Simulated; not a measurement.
# Pb2Ni3S2Bi4P4, a composed functional: a self-consistent calculation at fixed positions

Program: an electronic-structure code (development build), plane waves with its own PAW datasets. The cell is a stack of two films. It was generated, and needn't be a real material.

## Input

Lengths are in Å, energies in eV and positions fractional. Keys for the starting density, mixing and convergence are left out.

```yaml
crystal:
  lattice:
    - [4.978081, -0.032355, -0.134455]
    - [-2.517058, 4.422586, 0.110445]
    - [-0.462701, 0.171733, 17.347319]
  atoms:
    - { symbol: Pb, position: [0.899368, 0.905362, 0.138609] }
    - { symbol: Pb, position: [0.229342, 0.556741, 0.297296] }
    - { symbol: Ni, position: [0.379308, 0.435454, 0.136971] }
    - { symbol: Ni, position: [0.235082, 0.095105, 0.298025] }
    - { symbol: Ni, position: [0.385517, 0.882653, 0.136143] }
    - { symbol: S, position: [0.624131, 0.270864, 0.226528] }
    - { symbol: S, position: [0.081522, 0.481599, 0.035181] }
    - { symbol: Bi, position: [0.516946, 0.957008, 0.417803] }
    - { symbol: Bi, position: [0.196759, 0.296926, 0.584619] }
    - { symbol: Bi, position: [0.893031, 0.610841, 0.73992] }
    - { symbol: Bi, position: [0.531952, 0.931274, 0.898906] }
    - { symbol: P, position: [0.197891, 0.263425, 0.4643] }
    - { symbol: P, position: [0.874871, 0.616168, 0.623003] }
    - { symbol: P, position: [0.519837, 0.922983, 0.786426] }
    - { symbol: P, position: [0.181726, 0.250912, 0.943098] }
kpoints:
  mp_grid: { grid: [4, 4, 1], shift: [0.0, 0.5, 0.0] }
magnetization:
  spin_polarized: false
scf:
  occupations: { method: gaussian, width: 0.0168 }
  lower_state_search: "off"
hamiltonian:
  pseudopotentials: { kind: paw }
  xc:
    exchange: { pbe: { weight: 1.0, kappa: 0.663, mu: 0.2278 } }
    correlation: lyp
basis:
  ecutwfc: 420
```

## Result

- Free energy: -95693.3010 eV per cell, -6379.5534 eV per atom (its zero depends on the PAW datasets)
- Energy extrapolated to zero smearing: -95693.3000 eV per cell
- Valence electrons: 174
- k-points at the start of the run: 8
- Spin: not polarised

Electrons near each atom are the smooth valence density's integral over a sphere (radii in Å: Pb 1.40, Ni 1.38, S 1.32, Bi 1.40, P 1.39). The spheres may overlap, only waves up to 11 Å⁻¹ are summed, and the values aren't ionic charges.

| Atom | Electrons |
|---|---|
| Pb 1 | 12.22 |
| Pb 2 | 12.19 |
| Ni 3 | 17.90 |
| Ni 4 | 17.86 |
| Ni 5 | 17.79 |
| S 6 | 5.48 |
| S 7 | 5.32 |
| Bi 8 | 12.82 |
| Bi 9 | 13.11 |
| Bi 10 | 13.23 |
| Bi 11 | 13.32 |
| P 12 | 4.87 |
| P 13 | 5.07 |
| P 14 | 5.32 |
| P 15 | 4.26 |

Long-wave Fourier components of the smooth valence density, as its integral over the cell times exp(-iG·r), in electrons:

| h k l | d, Å | Re | Im |
|---|---|---|---|
| 0 0 1 | 17.326 | 12.3 | -42.4 |
| 0 0 2 | 8.663 | -24.7 | -20.3 |
| 0 0 3 | 5.775 | -16.8 | -4.46 |
| 0 1 0 | 4.405 | 13.3 | 1.56 |
| 1 -1 0 | 4.353 | -0.61 | 9.30 |
| 0 0 4 | 4.332 | -32.0 | -0.61 |
| 1 0 0 | 4.308 | -19.5 | -42.8 |
| 0 1 1 | 4.289 | -3.86 | 1.41 |
| 1 -1 -1 | 4.279 | -10.2 | 15.4 |
| 0 1 -1 | 4.250 | 9.93 | 29.3 |
| 1 0 -1 | 4.218 | 24.4 | -14.7 |
| 1 -1 1 | 4.167 | -1.16 | -2.80 |
| 1 0 1 | 4.145 | -49.1 | 22.0 |
| 1 -1 -2 | 3.981 | 0.57 | 47.5 |

This state isn't known to be the ground state.
